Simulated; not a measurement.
# Si, a composed functional: a self-consistent calculation at fixed positions

Program: an electronic-structure code (development build), plane waves with its own PAW datasets. The system is an isolated atom, molecule or cluster in a periodic box.

## Input

Lengths are in Å, energies in eV and positions fractional. Keys for the starting density, mixing and convergence are left out.

```yaml
crystal:
  lattice:
    - [9.065548, 0.0, 0.0]
    - [0.0, 11.25305, 0.0]
    - [0.0, 0.0, 11.728706]
  atoms:
    - { symbol: Si, position: [0.524816, 0.143786, 0.678594] }
kpoints:
  mp_grid: { grid: [1, 1, 1], shift: [0.0, 0.0, 0.0] }
magnetization:
  spin_polarized: false
scf:
  occupations: { method: gaussian, width: 0.2327 }
  lower_state_search: "off"
hamiltonian:
  pseudopotentials: { kind: paw }
  xc: { exchange: r2scan, correlation: pbesol }
basis:
  ecutwfc: 500
```

## Result

- Free energy: -635.5360 eV per cell, -635.5360 eV per atom (its zero depends on the PAW datasets)
- Energy extrapolated to zero smearing: -635.3566 eV per cell
- Valence electrons: 4
- k-points at the start of the run: 1
- Spin: not polarised

Electrons near each atom are the smooth valence density's integral over a sphere (radii in Å: Si 1.40). The spheres may overlap, only waves up to 11 Å⁻¹ are summed, and the values aren't ionic charges.

| Atom | Electrons |
|---|---|
| Si 1 | 2.53 |

Long-wave Fourier components of the smooth valence density, as its integral over the cell times exp(-iG·r), in electrons:

| h k l | d, Å | Re | Im |
|---|---|---|---|
| 0 0 1 | 11.729 | -1.57 | 3.27 |
| 0 1 0 | 11.253 | 2.23 | -2.83 |
| 1 0 0 | 9.066 | -3.37 | 0.53 |
| 0 1 1 | 8.120 | 1.44 | 2.94 |
| 0 1 -1 | 8.120 | -3.19 | -0.71 |
| 1 0 1 | 7.173 | 0.89 | -2.96 |
| 1 0 -1 | 7.173 | 1.76 | 2.55 |
| 1 1 0 | 7.060 | -1.50 | 2.68 |
| 1 -1 0 | 7.060 | -2.25 | -2.09 |
| 1 1 1 | 6.048 | -1.60 | -2.29 |
| 1 1 -1 | 6.048 | 2.79 | 0.17 |
| 1 -1 1 | 6.048 | 2.60 | -1.02 |
| 1 -1 -1 | 6.048 | -0.82 | 2.67 |
| 0 0 2 | 5.864 | -1.70 | -2.13 |

This state isn't known to be the ground state.
